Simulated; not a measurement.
# Ni2LaV2, r2SCAN: a self-consistent calculation at fixed positions

Program: an electronic-structure code (development build), plane waves with its own PAW datasets. The cell is a known structure type with other elements put in, at an estimated volume. It was generated, and needn't be a real material.

## Input

Lengths are in Å, energies in eV and positions fractional. Keys for the starting density, mixing and convergence are left out.

```yaml
crystal:
  lattice:
    - [0.0, 4.07971415, 0.0]
    - [4.07971415, 0.0, 0.0]
    - [2.03985707, 2.03985707, -4.65952519]
  atoms:
    - { symbol: Ni, position: [0.375, 0.375, 0.25] }
    - { symbol: Ni, position: [0.625, 0.625, 0.75] }
    - { symbol: La, position: [0.0, 0.0, 0.0] }
    - { symbol: V, position: [0.75, 0.25, 0.5] }
    - { symbol: V, position: [0.25, 0.75, 0.5] }
kpoints:
  mp_grid: { grid: [5, 5, 4], shift: [0.0, 0.0, 0.5] }
magnetization:
  spin_polarized: false
scf:
  occupations: { method: fermi_dirac }
  lower_state_search: "off"
hamiltonian:
  pseudopotentials: { kind: paw }
  xc: r2scan
basis:
  ecutwfc: 500
```

## Result

- Free energy: -23788.6828 eV per cell, -4757.7366 eV per atom (its zero depends on the PAW datasets)
- Energy extrapolated to zero smearing: -23788.5458 eV per cell
- Valence electrons: 73
- k-points at the start of the run: 30
- Spin: not polarised

Electrons near each atom are the smooth valence density's integral over a sphere (radii in Å: Ni 1.38, La 1.40, V 1.40). The spheres may overlap, only waves up to 11 Å⁻¹ are summed, and the values aren't ionic charges.

| Atom | Electrons |
|---|---|
| Ni 1 | 18.15 |
| Ni 2 | 18.15 |
| La 3 | 8.43 |
| V 4 | 12.43 |
| V 5 | 12.43 |

Long-wave Fourier components of the smooth valence density, as its integral over the cell times exp(-iG·r), in electrons:

| h k l | d, Å | Re | Im |
|---|---|---|---|
| 0 0 1 | 4.660 | -14.2 | 0.00 |
| 0 1 0 | 3.737 | -15.6 | 0.00 |
| 0 1 1 | 3.737 | -15.6 | 0.00 |
| 1 0 0 | 3.737 | -15.6 | 0.00 |
| 1 0 1 | 3.737 | -15.6 | 0.00 |
| 1 -1 0 | 2.885 | 14.3 | 0.00 |
| 1 1 1 | 2.885 | 14.3 | 0.00 |
| 0 1 -1 | 2.471 | 20.0 | 0.00 |
| 1 0 -1 | 2.471 | 20.0 | 0.00 |
| 0 1 2 | 2.471 | 20.0 | 0.00 |
| 1 0 2 | 2.471 | 20.0 | 0.00 |
| 1 -1 1 | 2.453 | 16.6 | 0.00 |
| 1 -1 -1 | 2.453 | 16.6 | 0.00 |
| 1 1 0 | 2.453 | 16.6 | 0.00 |

This state isn't known to be the ground state.
